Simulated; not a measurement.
# Ca2F2Sr2, a composed functional: a self-consistent calculation at fixed positions

Program: an electronic-structure code (development build), plane waves with its own PAW datasets. The cell is a known structure type with other elements put in, then strained and with its atoms displaced. It was generated, and needn't be a real material.

## Input

Lengths are in Å, energies in eV and positions fractional. Keys for the starting density, mixing and convergence are left out.

```yaml
crystal:
  lattice:
    - [3.889357, -0.002243, 0.020643]
    - [-0.002243, 3.884686, -0.017632]
    - [0.045338, -0.038724, 8.562418]
  atoms:
    - { symbol: Ca, position: [0.981514, 0.501203, 0.193402] }
    - { symbol: Ca, position: [0.476457, 0.981956, 0.814097] }
    - { symbol: F, position: [0.973997, 0.010627, 0.990842] }
    - { symbol: F, position: [0.513412, 0.486114, 0.988077] }
    - { symbol: Sr, position: [0.039341, 0.543344, 0.640009] }
    - { symbol: Sr, position: [0.45601, 0.962063, 0.330587] }
kpoints:
  mp_grid: { grid: [3, 3, 1], shift: [0, 0, 0] }
magnetization:
  spin_polarized: false
scf:
  occupations: { method: fermi_dirac }
hamiltonian:
  pseudopotentials: { kind: paw }
  xc: { preset: r2scan0, exx: 0.307 }
basis:
  ecutwfc: 500
```

## Result

The hybrid ran on the mesh above. Its free energy and density were then corrected to a 5×5×2 mesh, by adding the change that an r2SCAN run showed between the two meshes.

- Free energy: -12370.1306 eV per cell, -2061.6884 eV per atom (its zero depends on the PAW datasets)
- Valence electrons: 54
- k-points at the start of the run: 5
- Spin: not polarised

Electrons near each atom are the smooth valence density's integral over a sphere (radii in Å: Ca 1.40, F 0.96, Sr 1.40). The spheres may overlap, only waves up to 11 Å⁻¹ are summed, and the values aren't ionic charges.

| Atom | Electrons |
|---|---|
| Ca 1 | 8.55 |
| Ca 2 | 8.51 |
| F 3 | 6.74 |
| F 4 | 6.75 |
| Sr 5 | 8.19 |
| Sr 6 | 8.25 |

Long-wave Fourier components of the smooth valence density, as its integral over the cell times exp(-iG·r), in electrons:

| h k l | d, Å | Re | Im |
|---|---|---|---|
| 0 0 1 | 8.562 | 10.2 | -0.20 |
| 0 0 2 | 4.281 | -2.45 | 1.29 |
| 1 0 0 | 3.889 | -0.03 | -1.66 |
| 0 1 0 | 3.885 | 0.03 | 2.75 |
| 1 0 1 | 3.555 | 0.01 | -0.28 |
| 0 1 -1 | 3.550 | 1.56 | -5.24 |
| 1 0 -1 | 3.527 | -2.28 | 6.07 |
| 0 1 1 | 3.526 | 0.49 | 0.95 |
| 1 0 2 | 2.894 | 1.85 | -13.0 |
| 0 1 -2 | 2.890 | -1.04 | -17.0 |
| 0 1 2 | 2.864 | -1.09 | 12.8 |
| 1 0 -2 | 2.864 | 0.26 | 17.4 |
| 0 0 3 | 2.854 | 9.76 | 5.33 |
| 1 -1 0 | 2.750 | -7.89 | -0.75 |

This state isn't known to be the ground state.
